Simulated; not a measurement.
# Au2LaAl3, LDA: a self-consistent calculation at fixed positions

Program: an electronic-structure code (development build), plane waves with its own PAW datasets. The cell is a known structure type with other elements put in, then strained and with its atoms displaced. It was generated, and needn't be a real material.

## Input

Lengths are in Å, energies in eV and positions fractional. Keys for the starting density, mixing and convergence are left out.

```yaml
crystal:
  lattice:
    - [5.746705, 0.086077, -0.006749]
    - [-2.798807, 4.646788, -0.024213]
    - [-0.005179, -0.024444, 4.347391]
  atoms:
    - { symbol: Au, position: [0.342513, 0.643261, 0.972678] }
    - { symbol: Au, position: [0.684015, 0.302456, 0.979804] }
    - { symbol: La, position: [0.990074, 0.013184, 0.065611] }
    - { symbol: Al, position: [0.452354, 0.010795, 0.549234] }
    - { symbol: Al, position: [0.529822, 0.562525, 0.477119] }
    - { symbol: Al, position: [0.013696, 0.51099, 0.424106] }
kpoints:
  mp_grid: { grid: [4, 4, 4], shift: [0.5, 0.5, 0.5] }
magnetization:
  spin_polarized: false
scf:
  occupations: { method: fermi_dirac }
  lower_state_search: "off"
hamiltonian:
  pseudopotentials: { kind: paw }
  xc: lda
basis:
  ecutwfc: 420
```

## Result

- Free energy: -33347.5838 eV per cell, -5557.9306 eV per atom (its zero depends on the PAW datasets)
- Energy extrapolated to zero smearing: -33347.5534 eV per cell
- Valence electrons: 58
- k-points at the start of the run: 32
- Spin: not polarised

Electrons near each atom are the smooth valence density's integral over a sphere (radii in Å: Au 1.40, La 1.40, Al 1.40). The spheres may overlap, only waves up to 11 Å⁻¹ are summed, and the values aren't ionic charges.

| Atom | Electrons |
|---|---|
| Au 1 | 18.10 |
| Au 2 | 18.07 |
| La 3 | 8.28 |
| Al 4 | 2.35 |
| Al 5 | 2.23 |
| Al 6 | 2.25 |

Long-wave Fourier components of the smooth valence density, as its integral over the cell times exp(-iG·r), in electrons:

| h k l | d, Å | Re | Im |
|---|---|---|---|
| 1 0 0 | 4.967 | -9.27 | 1.39 |
| 1 -1 0 | 4.832 | -10.8 | 5.07 |
| 0 1 0 | 4.688 | -9.05 | -2.48 |
| 0 0 1 | 4.347 | 31.5 | 1.39 |
| 1 0 -1 | 3.284 | -7.44 | 5.64 |
| 1 0 1 | 3.259 | -6.42 | -2.64 |
| 1 -1 1 | 3.239 | -8.92 | 0.40 |
| 1 -1 -1 | 3.225 | -7.74 | 7.60 |
| 0 1 -1 | 3.206 | -6.74 | 0.26 |
| 0 1 1 | 3.170 | -7.17 | -5.65 |
| 2 -1 0 | 2.872 | 24.2 | -6.41 |
| 1 1 0 | 2.782 | 24.7 | 1.65 |
| 1 -2 0 | 2.710 | 22.1 | -8.31 |
| 2 0 0 | 2.483 | -7.33 | 2.08 |

This state isn't known to be the ground state.
